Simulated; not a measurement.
# Au4Bi8, r2SCAN: a self-consistent calculation at fixed positions

Program: an electronic-structure code (development build), plane waves with its own PAW datasets. The cell is a known structure type with other elements put in, at an estimated volume, with no exact symmetry. It was generated, and needn't be a real material.

## Input

Lengths are in Å, energies in eV and positions fractional. Keys for the starting density, mixing and convergence are left out.

```yaml
crystal:
  lattice:
    - [7.09919285, 0.11970196, 0.05034192]
    - [0.11970196, 7.04651713, -0.04350577]
    - [0.05034192, -0.04350577, 7.02702961]
  atoms:
    - { symbol: Au, position: [0.991253, 0.01144, 0.990986] }
    - { symbol: Au, position: [0.5085, 0.011097, 0.503489] }
    - { symbol: Au, position: [0.508335, 0.487337, 0.01254] }
    - { symbol: Au, position: [0.996001, 0.506532, 0.499741] }
    - { symbol: Bi, position: [0.385936, 0.37484, 0.36456] }
    - { symbol: Bi, position: [0.098937, 0.621193, 0.877499] }
    - { symbol: Bi, position: [0.871526, 0.122496, 0.618946] }
    - { symbol: Bi, position: [0.621832, 0.887434, 0.117652] }
    - { symbol: Bi, position: [0.61804, 0.632435, 0.622807] }
    - { symbol: Bi, position: [0.883627, 0.362297, 0.133758] }
    - { symbol: Bi, position: [0.136577, 0.878907, 0.368699] }
    - { symbol: Bi, position: [0.368026, 0.133584, 0.881139] }
kpoints:
  mp_grid: { grid: [3, 3, 3], shift: [0.5, 0.5, 0.0] }
magnetization:
  spin_polarized: false
scf:
  occupations: { method: gaussian, width: 0.0694 }
  lower_state_search: "off"
hamiltonian:
  pseudopotentials: { kind: paw }
  xc: r2scan
basis:
  ecutwfc: 500
```

## Result

- Free energy: -151942.0862 eV per cell, -12661.8405 eV per atom (its zero depends on the PAW datasets)
- Energy extrapolated to zero smearing: -151942.0779 eV per cell
- Valence electrons: 196
- k-points at the start of the run: 14
- Spin: not polarised

Electrons near each atom are the smooth valence density's integral over a sphere (radii in Å: Au 1.40, Bi 1.40). The spheres may overlap, only waves up to 11 Å⁻¹ are summed, and the values aren't ionic charges.

| Atom | Electrons |
|---|---|
| Au 1 | 17.90 |
| Au 2 | 17.88 |
| Au 3 | 17.85 |
| Au 4 | 17.84 |
| Bi 5 | 12.81 |
| Bi 6 | 12.77 |
| Bi 7 | 12.79 |
| Bi 8 | 12.78 |
| Bi 9 | 12.77 |
| Bi 10 | 12.83 |
| Bi 11 | 12.76 |
| Bi 12 | 12.80 |

Long-wave Fourier components of the smooth valence density, as its integral over the cell times exp(-iG·r), in electrons:

| h k l | d, Å | Re | Im |
|---|---|---|---|
| 1 0 0 | 7.096 | 0.21 | 3.54 |
| 0 1 0 | 7.043 | 1.51 | -4.93 |
| 0 0 1 | 7.026 | 0.82 | -2.02 |
| 1 1 0 | 5.086 | -1.04 | 2.24 |
| 1 0 1 | 5.029 | -0.18 | 2.35 |
| 0 1 -1 | 5.006 | 2.38 | -4.87 |
| 1 0 -1 | 4.957 | 3.06 | -3.03 |
| 0 1 1 | 4.943 | -1.57 | -1.27 |
| 1 -1 0 | 4.916 | -0.71 | -1.20 |
| 1 1 1 | 4.122 | 26.2 | -3.25 |
| 1 1 -1 | 4.117 | 27.1 | 3.35 |
| 1 -1 1 | 4.064 | 29.6 | 1.29 |
| 1 -1 -1 | 3.992 | 29.6 | -0.68 |
| 2 0 0 | 3.548 | 57.0 | -0.24 |

This state isn't known to be the ground state.
